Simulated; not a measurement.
# F6PdZn, PBE: a self-consistent calculation at fixed positions

Program: an electronic-structure code (development build), plane waves with its own PAW datasets. The cell is strained, with displaced atoms. It was generated, and needn't be a real material.

## Input

Lengths are in Å, energies in eV and positions fractional. Keys for the starting density, mixing and convergence are left out.

```yaml
crystal:
  lattice:
    - [2.364689, 4.264237, 0.053813]
    - [-2.467908, 4.323831, 0.004033]
    - [0.080298, -2.831901, 4.286362]
  atoms:
    - { symbol: F, position: [0.287844, 0.629843, 0.798152] }
    - { symbol: F, position: [0.899625, 0.235017, 0.75818] }
    - { symbol: F, position: [0.672397, 0.887063, 0.762898] }
    - { symbol: F, position: [0.757755, 0.381138, 0.254979] }
    - { symbol: F, position: [0.10816, 0.781502, 0.223804] }
    - { symbol: F, position: [0.363471, 0.096587, 0.224683] }
    - { symbol: Pd, position: [0.978461, 0.993751, 0.971974] }
    - { symbol: Zn, position: [0.481226, 0.479466, 0.474289] }
kpoints:
  mp_grid: { grid: [5, 5, 4], shift: [0.5, 0.0, 0.0] }
magnetization:
  spin_polarized: false
scf:
  occupations: { method: fermi_dirac }
  lower_state_search: "off"
hamiltonian:
  pseudopotentials: { kind: paw }
  xc: pbe
basis:
  ecutwfc: 420
```

## Result

- Free energy: -15134.3808 eV per cell, -1891.7976 eV per atom (its zero depends on the PAW datasets)
- Energy extrapolated to zero smearing: -15134.3807 eV per cell
- Valence electrons: 72
- k-points at the start of the run: 51
- Spin: not polarised

Electrons near each atom are the smooth valence density's integral over a sphere (radii in Å: F 0.96, Pd 1.40, Zn 1.40). The spheres may overlap, only waves up to 11 Å⁻¹ are summed, and the values aren't ionic charges.

| Atom | Electrons |
|---|---|
| F 1 | 6.81 |
| F 2 | 6.81 |
| F 3 | 7.11 |
| F 4 | 6.78 |
| F 5 | 6.85 |
| F 6 | 6.79 |
| Pd 7 | 20.39 |
| Zn 8 | 11.86 |

Long-wave Fourier components of the smooth valence density, as its integral over the cell times exp(-iG·r), in electrons:

| h k l | d, Å | Re | Im |
|---|---|---|---|
| 0 0 1 | 4.305 | 8.67 | 0.65 |
| 1 1 -1 | 4.056 | 8.01 | -0.21 |
| 0 1 0 | 4.027 | 6.92 | -0.05 |
| 1 0 0 | 3.995 | 5.65 | 1.39 |
| 1 1 0 | 3.599 | 27.4 | 2.82 |
| 0 1 -1 | 3.572 | 25.5 | 0.29 |
| 1 0 -1 | 3.461 | 26.3 | -3.18 |
| 1 0 1 | 2.584 | 12.1 | 2.74 |
| 1 1 -2 | 2.563 | 13.3 | -3.00 |
| 0 1 1 | 2.558 | 14.1 | 5.52 |
| 1 2 -1 | 2.489 | 3.89 | 3.76 |
| 2 1 -1 | 2.436 | 1.03 | 5.71 |
| 1 -1 0 | 2.415 | 6.72 | 1.26 |
| 1 1 1 | 2.227 | 0.17 | 1.62 |

This state isn't known to be the ground state.
